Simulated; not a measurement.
# H2YCuO8, revPBE +U: a self-consistent calculation at fixed positions

Program: an electronic-structure code (development build), plane waves with its own PAW datasets. The cell is a known structure type with other elements put in, then strained and with its atoms displaced. It was generated, and needn't be a real material.

## Input

Lengths are in Å, energies in eV and positions fractional. Keys for the starting density, mixing and convergence are left out.

```yaml
crystal:
  lattice:
    - [5.629598, -0.111647, 0.043962]
    - [-2.229611, 5.671418, 0.036714]
    - [-0.161972, -2.111865, 4.109566]
  atoms:
    - { symbol: H, position: [0.042659, 0.631513, 0.406213], spin: 0.0 }
    - { symbol: H, position: [0.368826, 0.571084, 0.881798], spin: 0.0 }
    - { symbol: "Y", position: [0.75576, 0.085052, 0.702646], spin: 0.0 }
    - { symbol: Cu, position: [0.188788, 0.087496, 0.121089], spin: 1.0 }
    - { symbol: O, position: [0.921977, 0.8437, 0.597341], spin: 0.0 }
    - { symbol: O, position: [0.817355, 0.381229, 0.090791], spin: 0.0 }
    - { symbol: O, position: [0.406383, 0.796931, 0.67177], spin: 0.0 }
    - { symbol: O, position: [0.277524, 0.418495, 0.096155], spin: 0.0 }
    - { symbol: O, position: [0.012414, 0.389441, 0.589159], spin: 0.0 }
    - { symbol: O, position: [0.230936, 0.831736, 0.212624], spin: 0.0 }
    - { symbol: O, position: [0.48528, 0.354443, 0.654181], spin: 0.0 }
    - { symbol: O, position: [0.6989, 0.846016, 0.088947], spin: 0.0 }
kpoints:
  mp_grid: { grid: [4, 4, 4], shift: [0.0, 0.5, 0.0] }
magnetization:
  spin_polarized: true
scf:
  occupations: { method: gaussian, width: 0.1252 }
  lower_state_search: "off"
hamiltonian:
  pseudopotentials: { kind: paw }
  xc: revpbe
  hubbard: { projectors: atomic, sites: [{ species: Cu, l: d, u_eff: 2.15 }] }
basis:
  ecutwfc: 420
```

## Result

- Free energy: -15038.6819 eV per cell, -1253.2235 eV per atom (its zero depends on the PAW datasets)
- Energy extrapolated to zero smearing: -15038.6600 eV per cell
- Valence electrons: 80
- k-points at the start of the run: 32
- Spin: collinear
- Total spin moment of the cell: about 10.0 μB

Electrons near each atom are the smooth valence density's integral over a sphere (radii in Å: H 0.66, Y 1.40, Cu 1.40, O 0.95). The spheres may overlap, only waves up to 11 Å⁻¹ are summed, and the values aren't ionic charges. The spin moments are the program's own, from other spheres that don't overlap.

| Atom | Electrons | Spin moment, μB |
|---|---|---|
| H 1 | 0.38 | -0.04 |
| H 2 | 0.38 | -0.05 |
| Y 3 | 9.92 | 0.03 |
| Cu 4 | 18.55 | 0.61 |
| O 5 | 5.48 | 0.68 |
| O 6 | 5.51 | 0.76 |
| O 7 | 5.37 | 1.08 |
| O 8 | 5.32 | 0.91 |
| O 9 | 5.31 | 1.15 |
| O 10 | 5.31 | 1.11 |
| O 11 | 5.21 | 1.14 |
| O 12 | 5.25 | 1.16 |

Eigenvalues of the Hubbard occupation matrices (spin up; spin down):

- Cu 4 3d: 0.99 1.00 1.00 1.00 1.00; 0.75 0.92 0.94 0.97 0.98

Long-wave Fourier components of the smooth valence density, as its integral over the cell times exp(-iG·r), in electrons:

| h k l | d, Å | Re | Im |
|---|---|---|---|
| 1 0 0 | 5.085 | 7.44 | -10.2 |
| 0 1 0 | 5.028 | 14.3 | -7.27 |
| 1 -1 0 | 4.732 | 7.14 | 0.94 |
| 0 1 -1 | 4.266 | 7.10 | -1.68 |
| 0 0 1 | 4.131 | 9.71 | -3.18 |
| 1 0 -1 | 3.593 | 17.0 | -2.77 |
| 1 -1 1 | 3.539 | -2.13 | -12.2 |
| 1 1 -1 | 3.052 | 11.6 | -17.6 |
| 1 1 0 | 2.991 | 0.99 | -8.42 |
| 1 0 1 | 2.923 | -14.3 | -15.4 |
| 1 -2 1 | 2.866 | 7.37 | -11.6 |
| 1 -1 -1 | 2.810 | 19.1 | 3.46 |
| 2 -1 0 | 2.805 | -9.72 | -13.9 |
| 1 -2 0 | 2.776 | 13.4 | -0.51 |

This state isn't known to be the ground state.
